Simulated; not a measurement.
# Nd2V4, r2SCAN0: a self-consistent calculation at fixed positions

Program: an electronic-structure code (development build), plane waves with its own PAW datasets. The cell is a known structure type with other elements put in, at an estimated volume. It was generated, and needn't be a real material.

## Input

Lengths are in Å, energies in eV and positions fractional. Keys for the starting density, mixing and convergence are left out.

```yaml
crystal:
  lattice:
    - [0.0, 3.889604, 3.889604]
    - [3.889604, 0.0, 3.889604]
    - [3.889604, 3.889604, 0.0]
  atoms:
    - { symbol: Nd, position: [0.0, 0.0, 0.0] }
    - { symbol: Nd, position: [0.25, 0.25, 0.25] }
    - { symbol: V, position: [0.625, 0.625, 0.625] }
    - { symbol: V, position: [0.125, 0.625, 0.625] }
    - { symbol: V, position: [0.625, 0.625, 0.125] }
    - { symbol: V, position: [0.625, 0.125, 0.625] }
kpoints:
  mp_grid: { grid: [2, 2, 2], shift: [0, 0, 0] }
magnetization:
  spin_polarized: false
scf:
  occupations: { method: fermi_dirac }
hamiltonian:
  pseudopotentials: { kind: paw }
  xc: r2scan0
basis:
  ecutwfc: 500
```

## Result

The hybrid ran on the mesh above. Its free energy and density were then corrected to a 4×4×4 mesh, by adding the change that an r2SCAN run showed between the two meshes.

- Free energy: -26333.5934 eV per cell, -4388.9322 eV per atom (its zero depends on the PAW datasets)
- Valence electrons: 80
- Spin: not polarised

Electrons near each atom are the smooth valence density's integral over a sphere (radii in Å: Nd 1.40, V 1.40). The spheres may overlap, only waves up to 11 Å⁻¹ are summed, and the values aren't ionic charges.

| Atom | Electrons |
|---|---|
| Nd 1 | 11.60 |
| Nd 2 | 11.60 |
| V 3 | 12.13 |
| V 4 | 12.11 |
| V 5 | 12.11 |
| V 6 | 12.09 |

Long-wave Fourier components of the smooth valence density, as its integral over the cell times exp(-iG·r), in electrons:

| h k l | d, Å | Re | Im |
|---|---|---|---|
| 0 0 1 | 4.491 | -5.22 | 5.22 |
| 0 1 0 | 4.491 | -5.23 | 5.23 |
| 1 0 0 | 4.491 | -5.23 | 5.23 |
| 1 1 1 | 4.491 | -5.21 | -5.21 |
| 0 1 -1 | 2.750 | 11.6 | 0.00 |
| 1 0 -1 | 2.750 | 11.6 | 0.00 |
| 1 1 2 | 2.750 | 11.5 | 0.00 |
| 1 2 1 | 2.750 | 11.5 | 0.00 |
| 1 -1 0 | 2.750 | 11.5 | 0.00 |
| 2 1 1 | 2.750 | 11.5 | 0.00 |
| 0 1 2 | 2.345 | 13.8 | 13.8 |
| 0 2 1 | 2.345 | 13.8 | 13.8 |
| 1 0 2 | 2.345 | 13.7 | 13.7 |
| 1 1 -1 | 2.345 | 13.7 | -13.7 |

A later search on this cell and these settings reached a lower state, so the state above isn't the ground state.
